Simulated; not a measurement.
# La2Sn2Cd2, a composed functional: a self-consistent calculation at fixed positions

Program: an electronic-structure code (development build), plane waves with its own PAW datasets. The cell is a known structure type with other elements put in, at an estimated volume, with no exact symmetry. It was generated, and needn't be a real material.

## Input

Lengths are in Å, energies in eV and positions fractional. Keys for the starting density, mixing and convergence are left out.

```yaml
crystal:
  lattice:
    - [-0.00392891, 4.61919139, 0.00477125]
    - [4.62122404, -0.00392891, -0.00248189]
    - [2.31289135, 2.29947308, -7.89675624]
  atoms:
    - { symbol: La, position: [0.95395, 0.919975, 0.042175] }
    - { symbol: La, position: [0.744909, 0.281334, 0.478579] }
    - { symbol: Sn, position: [0.418386, 0.348535, 0.205431] }
    - { symbol: Sn, position: [0.146946, 0.672499, 0.676351] }
    - { symbol: Cd, position: [0.571548, 0.645642, 0.86227] }
    - { symbol: Cd, position: [0.332373, 0.789094, 0.339684] }
kpoints:
  mp_grid: { grid: [4, 4, 3], shift: [0.5, 0.5, 0.0] }
magnetization:
  spin_polarized: false
scf:
  occupations: { method: fermi_dirac }
  lower_state_search: "off"
hamiltonian:
  pseudopotentials: { kind: paw }
  xc: { exchange: { pbe: 0.67, b88: 0.33 }, correlation: lyp }
basis:
  ecutwfc: 420
```

## Result

- Free energy: -41075.7405 eV per cell, -6845.9567 eV per atom (its zero depends on the PAW datasets)
- Energy extrapolated to zero smearing: -41075.6772 eV per cell
- Valence electrons: 90
- k-points at the start of the run: 24
- Spin: not polarised

Electrons near each atom are the smooth valence density's integral over a sphere (radii in Å: La 1.40, Sn 1.40, Cd 1.40). The spheres may overlap, only waves up to 11 Å⁻¹ are summed, and the values aren't ionic charges.

| Atom | Electrons |
|---|---|
| La 1 | 8.20 |
| La 2 | 8.21 |
| Sn 3 | 12.62 |
| Sn 4 | 12.40 |
| Cd 5 | 18.94 |
| Cd 6 | 19.16 |

Long-wave Fourier components of the smooth valence density, as its integral over the cell times exp(-iG·r), in electrons:

| h k l | d, Å | Re | Im |
|---|---|---|---|
| 0 0 1 | 7.898 | -0.28 | -6.08 |
| 0 1 1 | 4.437 | -14.6 | -8.03 |
| 1 0 0 | 4.436 | -19.7 | -12.4 |
| 0 1 0 | 4.434 | -12.8 | 26.4 |
| 1 0 1 | 4.431 | -17.9 | 18.6 |
| 0 0 2 | 3.949 | -13.2 | 14.9 |
| 1 0 -1 | 3.476 | 7.63 | 1.95 |
| 0 1 2 | 3.475 | -9.64 | -10.9 |
| 0 1 -1 | 3.471 | 9.20 | 10.9 |
| 1 0 2 | 3.469 | 8.90 | -3.62 |
| 1 -1 0 | 3.270 | -1.67 | 3.08 |
| 1 1 1 | 3.264 | -2.06 | -6.57 |
| 1 -1 -1 | 3.023 | 32.2 | -3.58 |
| 1 -1 1 | 3.019 | 24.0 | 6.96 |

This state isn't known to be the ground state.
